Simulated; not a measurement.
# La2Cu2Si2, r2SCAN: a self-consistent calculation at fixed positions

Program: an electronic-structure code (development build), plane waves with its own PAW datasets. The cell is strained, with displaced atoms. It was generated, and needn't be a real material.

## Input

Lengths are in Å, energies in eV and positions fractional. Keys for the starting density, mixing and convergence are left out.

```yaml
crystal:
  lattice:
    - [4.205229, 0.00538, 0.009905]
    - [-2.097956, 3.607308, -0.000271]
    - [0.018937, 0.010336, 8.059972]
  atoms:
    - { symbol: La, position: [0.014459, 0.988207, 0.988904] }
    - { symbol: La, position: [0.009683, 0.020725, 0.490515] }
    - { symbol: Cu, position: [0.324852, 0.644367, 0.249513] }
    - { symbol: Cu, position: [0.685374, 0.35198, 0.742583] }
    - { symbol: Si, position: [0.344102, 0.683793, 0.755889] }
    - { symbol: Si, position: [0.687441, 0.36047, 0.246868] }
kpoints:
  mp_grid: { grid: [5, 5, 3], shift: [0.5, 0.5, 0.5] }
magnetization:
  spin_polarized: false
scf:
  occupations: { method: fermi_dirac }
  lower_state_search: "off"
hamiltonian:
  pseudopotentials: { kind: paw }
  xc: r2scan
basis:
  ecutwfc: 500
```

## Result

- Free energy: -27073.7457 eV per cell, -4512.2910 eV per atom (its zero depends on the PAW datasets)
- Energy extrapolated to zero smearing: -27073.7149 eV per cell
- Valence electrons: 68
- k-points at the start of the run: 38
- Spin: not polarised

Electrons near each atom are the smooth valence density's integral over a sphere (radii in Å: La 1.40, Cu 1.40, Si 1.40). The spheres may overlap, only waves up to 11 Å⁻¹ are summed, and the values aren't ionic charges.

| Atom | Electrons |
|---|---|
| La 1 | 8.27 |
| La 2 | 8.25 |
| Cu 3 | 18.78 |
| Cu 4 | 18.76 |
| Si 5 | 3.53 |
| Si 6 | 3.54 |

Long-wave Fourier components of the smooth valence density, as the integral over the cell of the density times exp(-iG·r), in electrons:

| h k l | d, Å | Re | Im |
|---|---|---|---|
| 0 0 1 | 8.060 | -0.60 | 0.08 |
| 0 0 2 | 4.030 | -24.7 | 0.06 |
| 1 0 0 | 3.638 | -4.44 | -0.21 |
| 1 -1 0 | 3.630 | -5.79 | 0.05 |
| 0 1 0 | 3.610 | -10.5 | -0.24 |
| 1 0 1 | 3.322 | -24.7 | -0.20 |
| 1 -1 1 | 3.313 | 24.7 | -1.63 |
| 1 0 -1 | 3.309 | 25.1 | -1.54 |
| 1 -1 -1 | 3.306 | -24.2 | 0.85 |
| 0 1 1 | 3.298 | 22.0 | 2.29 |
| 0 1 -1 | 3.292 | -21.2 | 0.90 |
| 1 0 2 | 2.708 | 20.2 | 0.47 |
| 1 -1 2 | 2.701 | 18.9 | 0.59 |
| 1 -1 -2 | 2.693 | 20.9 | -2.32 |

This state isn't known to be the ground state.
